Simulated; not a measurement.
# ONH2, r2SCAN: a self-consistent calculation at fixed positions

Program: an electronic-structure code (development build), plane waves with its own PAW datasets. The system is an isolated atom, molecule or cluster in a periodic box.

## Input

Lengths are in Å, energies in eV and positions fractional. Keys for the starting density, mixing and convergence are left out.

```yaml
crystal:
  lattice:
    - [9.060143, 0.0, 0.0]
    - [0.0, 9.481864, 0.0]
    - [0.0, 0.0, 9.183253]
  atoms:
    - { symbol: O, position: [0.431922357, 0.500555784, 0.558350704], spin: 0.0 }
    - { symbol: "N", position: [0.462237601, 0.54768962, 0.423459745], spin: 1.0 }
    - { symbol: H, position: [0.498479812, 0.422026, 0.576540255], spin: 0.0 }
    - { symbol: H, position: [0.568077643, 0.577974, 0.425893762], spin: 0.0 }
kpoints:
  mp_grid: { grid: [1, 1, 1], shift: [0.0, 0.0, 0.0] }
magnetization:
  spin_polarized: true
scf:
  occupations: { method: fermi_dirac }
hamiltonian:
  pseudopotentials: { kind: paw }
  xc: r2scan
basis:
  ecutwfc: 500
```

## Result

- Free energy: -981.6296 eV per cell, -245.4074 eV per atom (its zero depends on the PAW datasets)
- Energy extrapolated to zero smearing: -981.6296 eV per cell
- Valence electrons: 13
- k-points at the start of the run: 1
- Spin: collinear
- Total spin moment of the cell: about 1.0 μB

Electrons near each atom are the smooth valence density's integral over a sphere (radii in Å: O 0.95, N 1.02, H 0.66). The spheres may overlap, only waves up to 11 Å⁻¹ are summed, and the values aren't ionic charges. The spin moments are the program's own, from other spheres that don't overlap.

| Atom | Electrons | Spin moment, μB |
|---|---|---|
| O 1 | 6.02 | 0.06 |
| N 2 | 5.25 | 0.22 |
| H 3 | 1.04 | 0.01 |
| H 4 | 1.02 | 0.00 |

Long-wave Fourier components of the smooth valence density, as its integral over the cell times exp(-iG·r), in electrons:

| h k l | d, Å | Re | Im |
|---|---|---|---|
| 0 1 0 | 9.482 | -12.1 | 1.56 |
| 0 0 1 | 9.183 | -11.2 | -0.21 |
| 1 0 0 | 9.060 | -11.6 | -3.43 |
| 0 1 1 | 6.597 | 11.4 | -1.24 |
| 0 1 -1 | 6.597 | 9.52 | -1.36 |
| 1 1 0 | 6.551 | 11.0 | 1.85 |
| 1 -1 0 | 6.551 | 10.6 | 4.67 |
| 1 0 1 | 6.450 | 10.5 | 3.25 |
| 1 0 -1 | 6.450 | 9.62 | 2.73 |
| 1 1 1 | 5.333 | -10.8 | -1.91 |
| 1 1 -1 | 5.333 | -8.20 | -1.43 |
| 1 -1 1 | 5.333 | -8.82 | -4.04 |
| 1 -1 -1 | 5.333 | -9.63 | -4.01 |
| 0 2 0 | 4.741 | 9.72 | -2.57 |

This state isn't known to be the ground state.
